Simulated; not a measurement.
# Mn2S4Cs4, PBE: a self-consistent calculation at fixed positions

Program: an electronic-structure code (development build), plane waves with its own PAW datasets. The cell is a slab in vacuum. It was generated, and needn't be a real material.

## Input

Lengths are in Å, energies in eV and positions fractional. Keys for the starting density, mixing and convergence are left out.

```yaml
crystal:
  lattice:
    - [8.394223, 0.0, 0.0]
    - [-2.397897, 5.866452, 0.0]
    - [0.0, 0.0, 17.97196]
  atoms:
    - { symbol: Mn, position: [0.821346, 0.165964, 0.141762] }
    - { symbol: Mn, position: [0.799278, 0.672277, 0.141521] }
    - { symbol: S, position: [0.590163, 0.784975, 0.152182] }
    - { symbol: S, position: [0.063067, 0.012303, 0.097535] }
    - { symbol: S, position: [0.894852, 0.44413, 0.240553] }
    - { symbol: S, position: [0.736514, 0.40407, 0.046237] }
    - { symbol: Cs, position: [0.890364, 0.952946, 0.321132] }
    - { symbol: Cs, position: [0.282556, 0.65312, 0.331384] }
    - { symbol: Cs, position: [0.432213, 0.216783, 0.2106] }
    - { symbol: Cs, position: [0.221843, 0.615443, 0.068817] }
kpoints:
  mp_grid: { grid: [3, 3, 1], shift: [0.0, 0.5, 0.0] }
magnetization:
  spin_polarized: false
scf:
  occupations: { method: fermi_dirac }
  lower_state_search: "off"
hamiltonian:
  pseudopotentials: { kind: paw }
  xc: pbe
basis:
  ecutwfc: 420
```

## Result

- Free energy: -34092.0476 eV per cell, -3409.2048 eV per atom (its zero depends on the PAW datasets)
- Energy extrapolated to zero smearing: -34091.7941 eV per cell
- Valence electrons: 90
- k-points at the start of the run: 5
- Spin: not polarised

Electrons near each atom are the smooth valence density's integral over a sphere (radii in Å: Mn 1.40, S 1.32, Cs 1.40). The spheres may overlap, only waves up to 11 Å⁻¹ are summed, and the values aren't ionic charges.

| Atom | Electrons |
|---|---|
| Mn 1 | 14.12 |
| Mn 2 | 14.46 |
| S 3 | 5.39 |
| S 4 | 5.15 |
| S 5 | 5.24 |
| S 6 | 5.15 |
| Cs 7 | 6.68 |
| Cs 8 | 6.67 |
| Cs 9 | 6.69 |
| Cs 10 | 6.70 |

Long-wave Fourier components of the smooth valence density, as its integral over the cell times exp(-iG·r), in electrons:

| h k l | d, Å | Re | Im |
|---|---|---|---|
| 0 0 1 | 17.972 | 35.1 | -66.1 |
| 0 0 2 | 8.986 | -17.5 | -39.2 |
| 1 0 0 | 7.770 | 13.5 | 23.0 |
| 1 0 1 | 7.132 | 23.8 | 6.67 |
| 1 0 -1 | 7.132 | -12.5 | 25.1 |
| 0 0 3 | 5.991 | -17.6 | -16.9 |
| 1 0 2 | 5.878 | 24.1 | -12.3 |
| 1 0 -2 | 5.878 | -24.0 | -1.11 |
| 1 -1 0 | 5.870 | -0.98 | 3.42 |
| 0 1 0 | 5.867 | -3.18 | 5.09 |
| 1 -1 1 | 5.580 | 1.93 | -3.79 |
| 1 -1 -1 | 5.580 | -4.21 | -2.18 |
| 0 1 1 | 5.577 | -0.73 | -0.96 |
| 0 1 -1 | 5.577 | -7.12 | -1.23 |

This state isn't known to be the ground state.
